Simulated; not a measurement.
# Ge4O2N4, r2SCAN: a self-consistent calculation at fixed positions

Program: an electronic-structure code (development build), plane waves with its own PAW datasets. The cell is a known structure type with other elements put in, at an estimated volume. It was generated, and needn't be a real material.

## Input

Lengths are in Å, energies in eV and positions fractional. Keys for the starting density, mixing and convergence are left out.

```yaml
crystal:
  lattice:
    - [4.58077, 2.822364, 0.0]
    - [4.58077, -2.822364, 0.0]
    - [0.0, 0.0, -4.97712]
  atoms:
    - { symbol: Ge, position: [0.3305, 0.0281, 0.7202], spin: 0.1 }
    - { symbol: Ge, position: [0.6695, 0.9719, 0.2202], spin: 0.1 }
    - { symbol: Ge, position: [0.9719, 0.6695, 0.7202], spin: 0.1 }
    - { symbol: Ge, position: [0.0281, 0.3305, 0.2202], spin: 0.1 }
    - { symbol: O, position: [0.218, 0.782, 0.77], spin: 0.1 }
    - { symbol: O, position: [0.782, 0.218, 0.27], spin: 0.1 }
    - { symbol: "N", position: [0.3449, 0.0869, 0.3638], spin: 0.1 }
    - { symbol: "N", position: [0.6551, 0.9131, 0.8638], spin: 0.1 }
    - { symbol: "N", position: [0.9131, 0.6551, 0.3638], spin: 0.1 }
    - { symbol: "N", position: [0.0869, 0.3449, 0.8638], spin: 0.1 }
kpoints:
  mp_grid: { grid: [4, 4, 4], shift: [0.0, 0.0, 0.5] }
magnetization:
  spin_polarized: true
scf:
  occupations: { method: fermi_dirac, width: 0.0985 }
hamiltonian:
  pseudopotentials: { kind: paw }
  xc: r2scan
basis:
  ecutwfc: 500
total_charge: 1.0
```

## Result

- Free energy: -19894.5664 eV per cell, -1989.4566 eV per atom (its zero depends on the PAW datasets)
- Energy extrapolated to zero smearing: -19894.5153 eV per cell
- Valence electrons: 87
- k-points at the start of the run: 14
- Spin: collinear
- Total spin moment of the cell: about 1.0 μB

Electrons near each atom are the smooth valence density's integral over a sphere (radii in Å: Ge 1.40, O 0.95, N 1.02). The spheres may overlap, only waves up to 11 Å⁻¹ are summed, and the values aren't ionic charges. The spin moments are the program's own, from other spheres that don't overlap.

| Atom | Electrons | Spin moment, μB |
|---|---|---|
| Ge 1 | 15.07 | 0.00 |
| Ge 2 | 15.07 | 0.00 |
| Ge 3 | 15.07 | 0.00 |
| Ge 4 | 15.07 | 0.00 |
| O 5 | 5.91 | 0.07 |
| O 6 | 5.91 | 0.07 |
| N 7 | 5.32 | 0.15 |
| N 8 | 5.32 | 0.15 |
| N 9 | 5.32 | 0.15 |
| N 10 | 5.32 | 0.15 |

Long-wave Fourier components of the smooth valence density, as its integral over the cell times exp(-iG·r), in electrons:

| h k l | d, Å | Re | Im |
|---|---|---|---|
| 0 1 0 | 4.806 | 16.2 | 0.00 |
| 1 0 0 | 4.806 | 16.2 | 0.00 |
| 1 1 0 | 4.581 | -33.5 | 0.00 |
| 0 1 1 | 3.457 | -21.6 | -3.02 |
| 0 1 -1 | 3.457 | 21.6 | -3.02 |
| 1 0 1 | 3.457 | 21.6 | 3.02 |
| 1 0 -1 | 3.457 | -21.6 | 3.02 |
| 1 -1 0 | 2.822 | -20.5 | 0.00 |
| 1 2 0 | 2.686 | -23.8 | 0.00 |
| 2 1 0 | 2.686 | -23.8 | 0.00 |
| 0 0 2 | 2.489 | -41.2 | 1.28 |
| 1 -1 1 | 2.455 | 25.8 | 13.4 |
| 1 -1 -1 | 2.455 | -25.8 | 13.4 |
| 0 2 0 | 2.403 | 0.33 | 0.00 |

This state isn't known to be the ground state.
